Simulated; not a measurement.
# CrCs2F6, PBE +U: a self-consistent calculation at fixed positions

Program: an electronic-structure code (development build), plane waves with its own PAW datasets. The cell is a known structure type with other elements put in, at an estimated volume. It was generated, and needn't be a real material.

## Input

Lengths are in Å, energies in eV and positions fractional. Keys for the starting density, mixing and convergence are left out.

```yaml
crystal:
  lattice:
    - [0.0, 4.47880008, 4.47880008]
    - [4.47880008, 0.0, 4.47880008]
    - [4.47880008, 4.47880008, 0.0]
  atoms:
    - { symbol: Cr, position: [0.0, 0.0, 0.0], spin: 2.0 }
    - { symbol: Cs, position: [0.25, 0.25, 0.25] }
    - { symbol: Cs, position: [0.75, 0.75, 0.75] }
    - { symbol: F, position: [0.793404469, 0.206595531, 0.206595531] }
    - { symbol: F, position: [0.206595531, 0.793404469, 0.793404469] }
    - { symbol: F, position: [0.206595531, 0.793404469, 0.206595531] }
    - { symbol: F, position: [0.793404469, 0.206595531, 0.793404469] }
    - { symbol: F, position: [0.206595531, 0.206595531, 0.793404469] }
    - { symbol: F, position: [0.793404469, 0.793404469, 0.206595531] }
kpoints:
  mp_grid: { grid: [4, 4, 4], shift: [0.0, 0.0, 0.0] }
magnetization:
  spin_polarized: true
scf:
  occupations: { method: fermi_dirac }
hamiltonian:
  pseudopotentials: { kind: paw }
  xc: pbe
  hubbard:
    projectors: all-electron-ortho-atomic
    sites: [{ species: Cr, l: d, u_eff: 3.25 }]
basis:
  ecutwfc: 420
```

## Result

- Free energy: -19575.2035 eV per cell, -2175.0226 eV per atom (its zero depends on the PAW datasets)
- Energy extrapolated to zero smearing: -19575.2029 eV per cell
- Valence electrons: 74
- k-points at the start of the run: 36 (the crystal's symmetry wasn't imposed)
- Spin: collinear
- Total spin moment of the cell: about 2.0 μB

Electrons near each atom are the smooth valence density's integral over a sphere (radii in Å: Cr 1.40, Cs 1.40, F 0.96). The spheres may overlap, only waves up to 11 Å⁻¹ are summed, and the values aren't ionic charges. The spin moments are the program's own, from other spheres that don't overlap.

| Atom | Electrons | Spin moment, μB |
|---|---|---|
| Cr 1 | 14.91 | 1.65 |
| Cs 2 | 6.69 | 0.00 |
| Cs 3 | 6.69 | 0.00 |
| F 4 | 6.70 | 0.00 |
| F 5 | 6.70 | 0.00 |
| F 6 | 6.70 | 0.00 |
| F 7 | 6.70 | 0.00 |
| F 8 | 6.70 | 0.00 |
| F 9 | 6.70 | 0.00 |

Eigenvalues of the Hubbard occupation matrices (spin up; spin down):

- Cr 1 3d: 0.28 0.35 0.35 0.97 0.97; 0.14 0.14 0.19 0.29 0.29

Long-wave Fourier components of the smooth valence density, as its integral over the cell times exp(-iG·r), in electrons:

| h k l | d, Å | Re | Im |
|---|---|---|---|
| 0 0 1 | 5.172 | 22.1 | 0.00 |
| 0 1 0 | 5.172 | 22.1 | 0.00 |
| 1 0 0 | 5.172 | 22.1 | 0.00 |
| 1 1 1 | 5.172 | 22.1 | 0.00 |
| 0 1 1 | 4.479 | 15.0 | 0.00 |
| 1 0 1 | 4.479 | 15.0 | 0.00 |
| 1 1 0 | 4.479 | 15.0 | 0.00 |
| 0 1 -1 | 3.167 | 8.07 | 0.00 |
| 1 0 -1 | 3.167 | 8.00 | 0.00 |
| 1 1 2 | 3.167 | 8.00 | 0.00 |
| 1 2 1 | 3.167 | 8.07 | 0.00 |
| 1 -1 0 | 3.167 | 8.07 | 0.00 |
| 2 1 1 | 3.167 | 8.00 | 0.00 |
| 0 1 2 | 2.701 | 6.44 | 0.00 |

This state isn't known to be the ground state.
